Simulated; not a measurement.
# Al, a composed functional: a self-consistent calculation at fixed positions

Program: an electronic-structure code (development build), plane waves with its own PAW datasets. The cell matches entry 4004108 of the Crystallography Open Database, at 1.034 times its volume per atom.

## Input

Lengths are in Å, energies in eV and positions fractional. Keys for the starting density, mixing and convergence are left out.

```yaml
crystal:
  lattice:
    - [0.0, 2.047303, 2.047303]
    - [2.047303, 0.0, 2.047303]
    - [2.047303, 2.047303, 0.0]
  atoms:
    - { symbol: Al, position: [0.0, 0.0, 0.0] }
kpoints:
  mp_grid: { grid: [7, 7, 7], shift: [0.0, 0.0, 0.0] }
magnetization:
  spin_polarized: false
scf:
  occupations: { method: fermi_dirac }
  lower_state_search: "off"
hamiltonian:
  pseudopotentials: { kind: paw }
  xc: { exchange: r2scan, correlation: pbe }
basis:
  ecutwfc: 500
```

## Result

- Free energy: -540.4191 eV per cell, -540.4191 eV per atom (its zero depends on the PAW datasets)
- Energy extrapolated to zero smearing: -540.4164 eV per cell
- Valence electrons: 3
- k-points at the start of the run: 20
- Spin: not polarised

Electrons near each atom are the smooth valence density's integral over a sphere (radii in Å: Al 1.40). The spheres may overlap, only waves up to 11 Å⁻¹ are summed, and the values aren't ionic charges.

| Atom | Electrons |
|---|---|
| Al 1 | 2.04 |

Long-wave Fourier components of the smooth valence density, as its integral over the cell times exp(-iG·r), in electrons:

| h k l | d, Å | Re | Im |
|---|---|---|---|
| 0 1 1 | 2.047 | -0.18 | 0.00 |
| 1 0 1 | 2.047 | -0.18 | 0.00 |
| 1 1 0 | 2.047 | -0.18 | 0.00 |
| 1 2 1 | 1.448 | -0.08 | 0.00 |
| 2 1 1 | 1.448 | -0.08 | 0.00 |
| 0 1 -1 | 1.448 | -0.08 | 0.00 |
| 1 0 -1 | 1.448 | -0.08 | 0.00 |
| 1 1 2 | 1.448 | -0.08 | 0.00 |
| 1 -1 0 | 1.448 | -0.08 | 0.00 |
| 0 1 2 | 1.235 | -0.04 | 0.00 |
| 0 2 1 | 1.235 | -0.04 | 0.00 |
| 1 0 2 | 1.235 | -0.04 | 0.00 |
| 1 1 -1 | 1.235 | -0.04 | 0.00 |
| 1 2 0 | 1.235 | -0.04 | 0.00 |

This state isn't known to be the ground state.
